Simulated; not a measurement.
# Zn2O2, a composed functional: a self-consistent calculation at fixed positions

Program: an electronic-structure code (development build), plane waves with its own PAW datasets. The cell is disordered. It was generated, and needn't be a real material.

## Input

Lengths are in Å, energies in eV and positions fractional. Keys for the starting density, mixing and convergence are left out.

```yaml
crystal:
  lattice:
    - [4.087847, 0.017907, 0.063597]
    - [0.54558, 3.768848, 0.25403]
    - [-0.168188, 0.253161, 3.123171]
  atoms:
    - { symbol: Zn, position: [0.431391, 0.707419, 0.458967] }
    - { symbol: Zn, position: [0.933954, 0.537516, 0.030384] }
    - { symbol: O, position: [0.565872, 0.165733, 0.861352] }
    - { symbol: O, position: [0.147618, 0.029849, 0.872138] }
kpoints:
  mp_grid: { grid: [5, 5, 6], shift: [0.5, 0.0, 0.5] }
magnetization:
  spin_polarized: false
scf:
  occupations: { method: gaussian, width: 0.2139 }
  lower_state_search: "off"
hamiltonian:
  pseudopotentials: { kind: paw }
  xc: { exchange: rpw86, correlation: pbe }
basis:
  ecutwfc: 420
```

## Result

- Free energy: -7838.5159 eV per cell, -1959.6290 eV per atom (its zero depends on the PAW datasets)
- Energy extrapolated to zero smearing: -7838.4988 eV per cell
- Valence electrons: 36
- k-points at the start of the run: 75
- Spin: not polarised

Electrons near each atom are the smooth valence density's integral over a sphere (radii in Å: Zn 1.40, O 0.95). The spheres may overlap, only waves up to 11 Å⁻¹ are summed, and the values aren't ionic charges.

| Atom | Electrons |
|---|---|
| Zn 1 | 11.20 |
| Zn 2 | 11.22 |
| O 3 | 5.42 |
| O 4 | 5.50 |

Long-wave Fourier components of the smooth valence density, as its integral over the cell times exp(-iG·r), in electrons:

| h k l | d, Å | Re | Im |
|---|---|---|---|
| 1 0 0 | 4.036 | -1.54 | -2.05 |
| 0 1 0 | 3.734 | -4.16 | 5.94 |
| 0 0 1 | 3.102 | 6.06 | 2.78 |
| 1 1 0 | 2.981 | -1.34 | -7.42 |
| 0 1 1 | 2.578 | 3.90 | -1.83 |
| 1 -1 0 | 2.551 | -7.51 | -2.03 |
| 1 0 -1 | 2.534 | 12.0 | 5.49 |
| 1 0 1 | 2.392 | 13.1 | 4.22 |
| 0 1 -1 | 2.232 | -6.18 | -12.6 |
| 1 1 1 | 2.232 | -12.2 | 4.95 |
| 1 -1 -1 | 2.118 | -8.03 | -14.1 |
| 1 1 -1 | 2.076 | -7.91 | 2.91 |
| 2 0 0 | 2.018 | 9.77 | 4.41 |
| 2 1 0 | 1.903 | -12.8 | -6.13 |

This state isn't known to be the ground state.
